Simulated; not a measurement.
# Mn4, PBEsol: a self-consistent calculation at fixed positions

Program: an electronic-structure code (development build), plane waves with its own PAW datasets. The cell is strained, with displaced atoms. It was generated, and needn't be a real material.

## Input

Lengths are in Å, energies in eV and positions fractional. Keys for the starting density, mixing and convergence are left out.

```yaml
crystal:
  lattice:
    - [-1.579136, 4.713756, 1.593288]
    - [1.568342, 1.59746, 4.690445]
    - [1.576132, 1.556646, -1.552473]
  atoms:
    - { symbol: Mn, position: [0.994786, 0.999461, 0.006375] }
    - { symbol: Mn, position: [0.498007, 0.498064, 0.036598] }
    - { symbol: Mn, position: [0.498874, 0.006051, 0.50607] }
    - { symbol: Mn, position: [5.0e-05, 0.506247, 0.490651] }
kpoints:
  mp_grid: { grid: [4, 4, 7], shift: [0.5, 0.5, 0.0] }
magnetization:
  spin_polarized: false
scf:
  occupations: { method: fermi_dirac, width: 0.0968 }
  lower_state_search: "off"
hamiltonian:
  pseudopotentials: { kind: paw }
  xc: pbesol
basis:
  ecutwfc: 420
```

## Result

- Free energy: -15470.3029 eV per cell, -3867.5757 eV per atom (its zero depends on the PAW datasets)
- Energy extrapolated to zero smearing: -15470.0847 eV per cell
- Valence electrons: 60
- k-points at the start of the run: 56
- Spin: not polarised

Electrons near each atom are the smooth valence density's integral over a sphere (radii in Å: Mn 1.40). The spheres may overlap, only waves up to 11 Å⁻¹ are summed, and the values aren't ionic charges.

| Atom | Electrons |
|---|---|
| Mn 1 | 14.25 |
| Mn 2 | 14.25 |
| Mn 3 | 14.25 |
| Mn 4 | 14.25 |

Long-wave Fourier components of the smooth valence density, as its integral over the cell times exp(-iG·r), in electrons:

| h k l | d, Å | Re | Im |
|---|---|---|---|
| 1 1 0 | 4.453 | 0.00 | 1.65 |
| 1 0 0 | 4.446 | -0.01 | 0.16 |
| 0 1 0 | 4.429 | 0.00 | -0.09 |
| 2 1 0 | 2.573 | -0.01 | 0.45 |
| 1 2 0 | 2.563 | -0.01 | -0.08 |
| 0 0 1 | 2.562 | -0.23 | -2.69 |
| 1 -1 0 | 2.559 | 0.01 | -0.50 |
| 1 0 1 | 2.549 | 0.23 | 1.11 |
| 0 1 -1 | 2.545 | 0.22 | -2.73 |
| 2 2 0 | 2.227 | 32.8 | -0.16 |
| 2 0 0 | 2.223 | 32.8 | 0.85 |
| 1 1 1 | 2.221 | 32.6 | -2.11 |
| 1 1 -1 | 2.220 | 32.5 | 1.94 |
| 0 2 0 | 2.214 | 32.7 | -1.01 |

This state isn't known to be the ground state.
